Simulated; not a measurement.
# Au2Mg4, a composed functional: a self-consistent calculation at fixed positions

Program: an electronic-structure code (development build), plane waves with its own PAW datasets. The cell is a known structure type with other elements put in, then strained and with its atoms displaced. It was generated, and needn't be a real material.

## Input

Lengths are in Å, energies in eV and positions fractional. Keys for the starting density, mixing and convergence are left out.

```yaml
crystal:
  lattice:
    - [-0.00059, 0.010857, 4.897074]
    - [3.15806, -3.159861, 2.441117]
    - [3.170254, 3.171464, -2.441882]
  atoms:
    - { symbol: Au, position: [0.278268, 0.021508, 0.002177] }
    - { symbol: Au, position: [0.765431, 0.999958, 0.988394] }
    - { symbol: Mg, position: [0.662938, 0.556075, 0.844967] }
    - { symbol: Mg, position: [0.129188, 0.161518, 0.41716] }
    - { symbol: Mg, position: [0.316372, 0.534826, 0.20241] }
    - { symbol: Mg, position: [0.905798, 0.772994, 0.560934] }
kpoints:
  mp_grid: { grid: [5, 4, 4], shift: [0.5, 0.5, 0.0] }
magnetization:
  spin_polarized: false
scf:
  occupations: { method: fermi_dirac, width: 0.0243 }
  lower_state_search: "off"
hamiltonian:
  pseudopotentials: { kind: paw }
  xc:
    exchange: { pbe: { weight: 1.0, kappa: 1.007, mu: 0.1425 } }
    correlation: pbe
basis:
  ecutwfc: 420
```

## Result

- Free energy: -33705.6081 eV per cell, -5617.6014 eV per atom (its zero depends on the PAW datasets)
- Energy extrapolated to zero smearing: -33705.6057 eV per cell
- Valence electrons: 78
- k-points at the start of the run: 40
- Spin: not polarised

Electrons near each atom are the smooth valence density's integral over a sphere (radii in Å: Au 1.40, Mg 1.40). The spheres may overlap, only waves up to 11 Å⁻¹ are summed, and the values aren't ionic charges.

| Atom | Electrons |
|---|---|
| Au 1 | 18.41 |
| Au 2 | 18.47 |
| Mg 3 | 9.41 |
| Mg 4 | 9.46 |
| Mg 5 | 9.27 |
| Mg 6 | 9.26 |

Long-wave Fourier components of the smooth valence density, as its integral over the cell times exp(-iG·r), in electrons:

| h k l | d, Å | Re | Im |
|---|---|---|---|
| 0 0 1 | 4.488 | 22.4 | -1.21 |
| 0 1 0 | 4.471 | 19.8 | 3.81 |
| 1 0 0 | 3.884 | 3.59 | -1.66 |
| 1 0 -1 | 3.873 | 3.07 | 3.14 |
| 1 1 0 | 3.872 | -2.17 | -1.30 |
| 1 1 -1 | 3.868 | -0.65 | 1.46 |
| 0 1 -1 | 3.171 | 20.5 | -1.37 |
| 0 1 1 | 3.164 | 7.70 | -0.71 |
| 1 0 1 | 2.460 | -26.8 | 1.74 |
| 1 1 1 | 2.456 | 7.88 | -4.39 |
| 1 -1 0 | 2.455 | 17.5 | -1.20 |
| 1 1 -2 | 2.452 | -25.0 | -0.30 |
| 1 0 -2 | 2.452 | 12.2 | 4.45 |
| 1 -1 -1 | 2.451 | -16.6 | 1.34 |

This state isn't known to be the ground state.
